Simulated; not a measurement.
# BLi3O, r2SCAN: a self-consistent calculation at fixed positions

Program: an electronic-structure code (development build), plane waves with its own PAW datasets. The cell is a known structure type with other elements put in, at an estimated volume. It was generated, and needn't be a real material.

## Input

Lengths are in Å, energies in eV and positions fractional. Keys for the starting density, mixing and convergence are left out.

```yaml
crystal:
  lattice:
    - [3.555823, 0.0, 0.0]
    - [0.0, 3.555823, 0.0]
    - [0.0, 0.0, 3.555823]
  atoms:
    - { symbol: B, position: [0.5, 0.5, 0.5] }
    - { symbol: Li, position: [0.0, 0.5, 0.5] }
    - { symbol: Li, position: [0.5, 0.0, 0.5] }
    - { symbol: Li, position: [0.5, 0.5, 0.0] }
    - { symbol: O, position: [0.0, 0.0, 0.0] }
kpoints:
  mp_grid: { grid: [5, 5, 5], shift: [0.5, 0.5, 0.5] }
magnetization:
  spin_polarized: false
scf:
  occupations: { method: fermi_dirac }
  lower_state_search: "off"
hamiltonian:
  pseudopotentials: { kind: paw }
  xc: r2scan
basis:
  ecutwfc: 500
```

## Result

- Free energy: -1333.3425 eV per cell, -266.6685 eV per atom (its zero depends on the PAW datasets)
- Energy extrapolated to zero smearing: -1333.2759 eV per cell
- Valence electrons: 18
- k-points at the start of the run: 10
- Spin: not polarised

Electrons near each atom are the smooth valence density's integral over a sphere (radii in Å: B 1.15, Li 1.40, O 0.95). The spheres may overlap, only waves up to 11 Å⁻¹ are summed, and the values aren't ionic charges.

| Atom | Electrons |
|---|---|
| B 1 | 2.87 |
| Li 2 | 3.72 |
| Li 3 | 3.72 |
| Li 4 | 3.72 |
| O 5 | 5.39 |

Long-wave Fourier components of the smooth valence density, as its integral over the cell times exp(-iG·r), in electrons:

| h k l | d, Å | Re | Im |
|---|---|---|---|
| 0 0 1 | 3.556 | 1.02 | 0.00 |
| 0 1 0 | 3.556 | 1.02 | 0.00 |
| 1 0 0 | 3.556 | 1.02 | 0.00 |
| 0 1 1 | 2.514 | 3.22 | 0.00 |
| 0 1 -1 | 2.514 | 3.22 | 0.00 |
| 1 0 1 | 2.514 | 3.22 | 0.00 |
| 1 0 -1 | 2.514 | 3.22 | 0.00 |
| 1 1 0 | 2.514 | 3.22 | 0.00 |
| 1 -1 0 | 2.514 | 3.22 | 0.00 |
| 1 1 1 | 2.053 | 7.01 | 0.00 |
| 1 1 -1 | 2.053 | 7.01 | 0.00 |
| 1 -1 1 | 2.053 | 7.01 | 0.00 |
| 1 -1 -1 | 2.053 | 7.01 | 0.00 |
| 0 0 2 | 1.778 | 6.82 | 0.00 |

This state isn't known to be the ground state.
